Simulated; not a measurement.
# SrI6GeTe, PBE: a self-consistent calculation at fixed positions

Program: an electronic-structure code (development build), plane waves with its own PAW datasets. The cell is a known structure type with other elements put in, then strained and with its atoms displaced. It was generated, and needn't be a real material.

## Input

Lengths are in Å, energies in eV and positions fractional. Keys for the starting density, mixing and convergence are left out.

```yaml
crystal:
  lattice:
    - [3.626733, 6.042311, -0.048481]
    - [-3.550415, 5.998249, -0.087819]
    - [0.041965, -0.083948, 7.283441]
  atoms:
    - { symbol: Sr, position: [0.990296, 0.005245, 0.001533] }
    - { symbol: I, position: [0.385329, 0.621111, 0.311693] }
    - { symbol: I, position: [0.994566, 0.384703, 0.304704] }
    - { symbol: I, position: [0.631126, 0.985863, 0.305874] }
    - { symbol: I, position: [0.997193, 0.627892, 0.684365] }
    - { symbol: I, position: [0.620692, 0.383163, 0.689944] }
    - { symbol: I, position: [0.387186, 0.988795, 0.689708] }
    - { symbol: Ge, position: [0.674939, 0.663903, 0.498439] }
    - { symbol: Te, position: [0.331705, 0.341468, 0.505226] }
kpoints:
  mp_grid: { grid: [3, 3, 3], shift: [0.0, 0.5, 0.0] }
magnetization:
  spin_polarized: false
scf:
  occupations: { method: fermi_dirac }
  lower_state_search: "off"
hamiltonian:
  pseudopotentials: { kind: paw }
  xc: pbe
basis:
  ecutwfc: 420
```

## Result

- Free energy: -59891.6200 eV per cell, -6654.6244 eV per atom (its zero depends on the PAW datasets)
- Energy extrapolated to zero smearing: -59891.5239 eV per cell
- Valence electrons: 142
- k-points at the start of the run: 14
- Spin: not polarised

Electrons near each atom are the smooth valence density's integral over a sphere (radii in Å: Sr 1.40, I 1.40, Ge 1.40, Te 1.40). The spheres may overlap, only waves up to 11 Å⁻¹ are summed, and the values aren't ionic charges.

| Atom | Electrons |
|---|---|
| Sr 1 | 7.94 |
| I 2 | 15.29 |
| I 3 | 15.28 |
| I 4 | 15.26 |
| I 5 | 15.32 |
| I 6 | 15.31 |
| I 7 | 15.26 |
| Ge 8 | 13.37 |
| Te 9 | 14.57 |

Long-wave Fourier components of the smooth valence density, as its integral over the cell times exp(-iG·r), in electrons:

| h k l | d, Å | Re | Im |
|---|---|---|---|
| 0 0 1 | 7.282 | -52.6 | -0.24 |
| 1 0 0 | 6.199 | -18.2 | 2.13 |
| 0 1 0 | 6.130 | -19.6 | 2.50 |
| 1 1 0 | 6.019 | -18.3 | 0.57 |
| 0 1 -1 | 4.740 | 24.1 | -1.92 |
| 1 0 -1 | 4.725 | 21.2 | 1.56 |
| 1 0 1 | 4.716 | 23.8 | -0.78 |
| 1 1 -1 | 4.692 | 23.4 | -1.69 |
| 0 1 1 | 4.641 | 24.5 | -1.30 |
| 1 1 1 | 4.588 | 21.5 | -0.02 |
| 0 0 2 | 3.641 | -24.5 | -2.08 |
| 1 -1 0 | 3.588 | -4.56 | 1.61 |
| 2 1 0 | 3.521 | -5.84 | -0.12 |
| 1 2 0 | 3.483 | -6.12 | -2.14 |

This state isn't known to be the ground state.
